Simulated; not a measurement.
# Tm3SiMn3Ir2, PBE: a self-consistent calculation at fixed positions

Program: an electronic-structure code (development build), plane waves with its own PAW datasets. The cell is a known structure type with other elements put in, then strained and with its atoms displaced. It was generated, and needn't be a real material.

## Input

Lengths are in Å, energies in eV and positions fractional. Keys for the starting density, mixing and convergence are left out.

```yaml
crystal:
  lattice:
    - [3.499934, 6.068027, 6.1e-05]
    - [-3.504805, 6.070839, -0.00128]
    - [0.000817, -0.000429, 4.266817]
  atoms:
    - { symbol: Tm, position: [0.567034, 0.437249, 0.489537] }
    - { symbol: Tm, position: [0.406747, 0.018913, 0.539281] }
    - { symbol: Tm, position: [0.009838, 0.57914, 0.522463] }
    - { symbol: Si, position: [0.010436, 0.965875, 0.50446] }
    - { symbol: Mn, position: [0.258198, 0.761349, 0.988744] }
    - { symbol: Mn, position: [0.751757, 0.008055, 0.000719] }
    - { symbol: Mn, position: [0.991843, 0.253604, 0.025228] }
    - { symbol: Ir, position: [0.318527, 0.349375, 0.990965] }
    - { symbol: Ir, position: [0.65221, 0.68428, 0.031678] }
kpoints:
  mp_grid: { grid: [3, 3, 4], shift: [0.0, 0.0, 0.5] }
magnetization:
  spin_polarized: false
scf:
  occupations: { method: fermi_dirac }
  lower_state_search: "off"
hamiltonian:
  pseudopotentials: { kind: paw }
  xc: pbe
basis:
  ecutwfc: 420
```

## Result

- Free energy: -74936.4165 eV per cell, -8326.2685 eV per atom (its zero depends on the PAW datasets)
- Energy extrapolated to zero smearing: -74935.6524 eV per cell
- Valence electrons: 152
- k-points at the start of the run: 18
- Spin: not polarised

Electrons near each atom are the smooth valence density's integral over a sphere (radii in Å: Tm 1.40, Si 1.40, Mn 1.40, Ir 1.40). The spheres may overlap, only waves up to 11 Å⁻¹ are summed, and the values aren't ionic charges.

| Atom | Electrons |
|---|---|
| Tm 1 | 20.89 |
| Tm 2 | 20.92 |
| Tm 3 | 20.96 |
| Si 4 | 3.22 |
| Mn 5 | 14.35 |
| Mn 6 | 14.18 |
| Mn 7 | 14.17 |
| Ir 8 | 15.92 |
| Ir 9 | 15.90 |

Long-wave Fourier components of the smooth valence density, as its integral over the cell times exp(-iG·r), in electrons:

| h k l | d, Å | Re | Im |
|---|---|---|---|
| 1 1 0 | 6.069 | -12.6 | 0.06 |
| 0 1 0 | 6.069 | -14.1 | 0.96 |
| 1 0 0 | 6.065 | -14.1 | -5.08 |
| 0 0 1 | 4.267 | 5.42 | 3.05 |
| 1 2 0 | 3.505 | -7.43 | -6.74 |
| 2 1 0 | 3.502 | -8.96 | 12.6 |
| 1 -1 0 | 3.502 | -5.56 | -4.35 |
| 0 1 -1 | 3.491 | 14.4 | -3.08 |
| 1 1 -1 | 3.491 | 15.0 | 3.03 |
| 1 1 1 | 3.490 | 7.80 | -7.46 |
| 1 0 1 | 3.490 | 16.7 | 1.91 |
| 0 1 1 | 3.490 | 12.3 | 4.27 |
| 1 0 -1 | 3.489 | 4.10 | 3.55 |
| 2 2 0 | 3.035 | 12.7 | -3.62 |

This state isn't known to be the ground state.
